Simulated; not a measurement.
# V2O4Li2, PBEsol with spin-orbit coupling: a self-consistent calculation at fixed positions

Program: an electronic-structure code (development build), plane waves with its own PAW datasets. The cell matches entry 1529719 of the Crystallography Open Database, at 0.998 times its volume per atom.

## Input

Lengths are in Å, energies in eV and positions fractional. Keys for the starting density, mixing and convergence are left out.

```yaml
crystal:
  lattice:
    - [2.835228, 0.0, 0.0]
    - [-2.835228, 4.910772, 0.0]
    - [-1.417614, 0.818462, 4.920874]
  atoms:
    - { symbol: V, position: [0.5, 0.25, 0.5], spin: 2, spin_axis: [-0.27335, 0.15782, 0.94888] }
    - { symbol: V, position: [0.5, 0.75, 0.5], spin: -2, spin_axis: [-0.27335, 0.15782, 0.94888] }
    - { symbol: O, position: [0.2418, 0.3791, 0.7254] }
    - { symbol: O, position: [0.2418, 0.8791, 0.7254] }
    - { symbol: O, position: [0.7582, 0.1209, 0.2746] }
    - { symbol: O, position: [0.7582, 0.6209, 0.2746] }
    - { symbol: Li, position: [0.0, 0.0, 0.0] }
    - { symbol: Li, position: [0.0, 0.5, 0.0] }
kpoints:
  mp_grid: { grid: [7, 4, 4], shift: [0.0, 0.0, 0.5] }
magnetization:
  noncollinear: true
  spin_orbit: true
scf:
  occupations: { method: cold, width: 0.1049 }
hamiltonian:
  pseudopotentials: { kind: paw_fr }
  xc: pbesol
basis:
  ecutwfc: 420
```

## Result

- Free energy: -8428.2496 eV per cell, -1053.5312 eV per atom (its zero depends on the PAW datasets)
- Energy extrapolated to zero smearing: -8428.2507 eV per cell
- Valence electrons: 56
- k-points at the start of the run: 56
- Spin: spinor wavefunctions
- Total spin moment of the cell: about (0.0, 0.0, 0.0) μB

Electrons near each atom are the smooth valence density's integral over a sphere (radii in Å: V 1.40, O 0.95, Li 1.40). The spheres may overlap, only waves up to 11 Å⁻¹ are summed, and the values aren't ionic charges. The spin moments are the program's own, under a smooth weight round each atom that overlaps its neighbours', so an atom can show some of a neighbour's spin and they needn't add up to the total.

| Atom | Electrons | Spin moment (x, y, z), μB |
|---|---|---|
| V 1 | 13.34 | -1.17, 0.03, 0.08 |
| V 2 | 13.34 | 1.17, -0.03, -0.08 |
| O 3 | 5.77 | -0.06, 0.00, 0.00 |
| O 4 | 5.77 | 0.06, 0.00, 0.00 |
| O 5 | 5.77 | -0.06, 0.00, 0.00 |
| O 6 | 5.77 | 0.06, 0.00, 0.00 |
| Li 7 | 3.37 | 0.00, 0.00, 0.00 |
| Li 8 | 3.37 | 0.00, 0.00, 0.00 |

Long-wave Fourier components of the smooth valence density, as its integral over the cell times exp(-iG·r), in electrons:

| h k l | d, Å | Re | Im |
|---|---|---|---|
| 0 0 1 | 4.921 | -19.9 | 0.00 |
| 0 0 2 | 2.460 | 2.87 | 0.00 |
| 0 2 0 | 2.422 | -9.86 | 0.00 |
| 1 0 0 | 2.422 | -9.89 | 0.00 |
| 1 -2 -1 | 2.422 | -9.89 | 0.00 |
| 0 2 1 | 2.330 | 2.30 | 0.00 |
| 1 0 -1 | 2.330 | 2.27 | 0.00 |
| 1 -2 0 | 2.330 | 2.27 | 0.00 |
| 0 2 -1 | 2.044 | 26.8 | 0.00 |
| 1 0 1 | 2.044 | 27.0 | 0.00 |
| 1 -2 -2 | 2.044 | 27.0 | 0.00 |
| 0 2 2 | 1.888 | -5.04 | 0.00 |
| 1 0 -2 | 1.888 | -4.95 | 0.00 |
| 1 -2 1 | 1.888 | -4.95 | 0.00 |

This state isn't known to be the ground state.
